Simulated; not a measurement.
# Tb4In2I4, r2SCAN: a self-consistent calculation at fixed positions

Program: an electronic-structure code (development build), plane waves with its own PAW datasets. The cell is a known structure type with other elements put in, at an estimated volume. It was generated, and needn't be a real material.

## Input

Lengths are in Å, energies in eV and positions fractional. Keys for the starting density, mixing and convergence are left out.

```yaml
crystal:
  lattice:
    - [8.180503, 0.0, 0.0]
    - [0.0, 8.180503, 0.0]
    - [0.0, 0.0, 4.693619]
  atoms:
    - { symbol: Tb, position: [0.17836, 0.67836, 0.5] }
    - { symbol: Tb, position: [0.32164, 0.17836, 0.5] }
    - { symbol: Tb, position: [0.82164, 0.32164, 0.5] }
    - { symbol: Tb, position: [0.67836, 0.82164, 0.5] }
    - { symbol: In, position: [0.0, 0.0, 0.0] }
    - { symbol: In, position: [0.5, 0.5, 0.0] }
    - { symbol: I, position: [0.37868, 0.87868, 0.0] }
    - { symbol: I, position: [0.12132, 0.37868, 0.0] }
    - { symbol: I, position: [0.62132, 0.12132, 0.0] }
    - { symbol: I, position: [0.87868, 0.62132, 0.0] }
kpoints:
  mp_grid: { grid: [3, 3, 4], shift: [0.5, 0.5, 0.5] }
magnetization:
  spin_polarized: false
scf:
  occupations: { method: cold, width: 0.0669 }
hamiltonian:
  pseudopotentials: { kind: paw }
  xc: r2scan
basis:
  ecutwfc: 500
```

## Result

- Free energy: -81143.3938 eV per cell, -8114.3394 eV per atom (its zero depends on the PAW datasets)
- Energy extrapolated to zero smearing: -81143.3869 eV per cell
- Valence electrons: 170
- k-points at the start of the run: 18 (the crystal's symmetry wasn't imposed)
- Spin: not polarised

Electrons near each atom are the smooth valence density's integral over a sphere (radii in Å: Tb 1.40, In 1.40, I 1.40). The spheres may overlap, only waves up to 11 Å⁻¹ are summed, and the values aren't ionic charges.

| Atom | Electrons |
|---|---|
| Tb 1 | 16.77 |
| Tb 2 | 16.77 |
| Tb 3 | 16.77 |
| Tb 4 | 16.77 |
| In 5 | 11.41 |
| In 6 | 11.41 |
| I 7 | 15.21 |
| I 8 | 15.21 |
| I 9 | 15.21 |
| I 10 | 15.21 |

Long-wave Fourier components of the smooth valence density, as its integral over the cell times exp(-iG·r), in electrons:

| h k l | d, Å | Re | Im |
|---|---|---|---|
| 1 1 0 | 5.785 | -20.2 | 0.00 |
| 1 -1 0 | 5.785 | -20.2 | 0.00 |
| 0 0 1 | 4.694 | 13.9 | 0.00 |
| 0 2 0 | 4.090 | -13.4 | 0.00 |
| 2 0 0 | 4.090 | -13.4 | 0.00 |
| 1 2 0 | 3.658 | -5.03 | 0.00 |
| 1 -2 0 | 3.658 | 5.03 | 0.00 |
| 2 1 0 | 3.658 | 4.95 | 0.00 |
| 2 -1 0 | 3.658 | -4.95 | 0.00 |
| 1 1 1 | 3.645 | 3.06 | 0.00 |
| 1 1 -1 | 3.645 | 3.06 | 0.00 |
| 1 -1 1 | 3.645 | 3.06 | 0.00 |
| 1 -1 -1 | 3.645 | 3.06 | 0.00 |
| 0 2 1 | 3.084 | 46.6 | 0.00 |

This state isn't known to be the ground state.
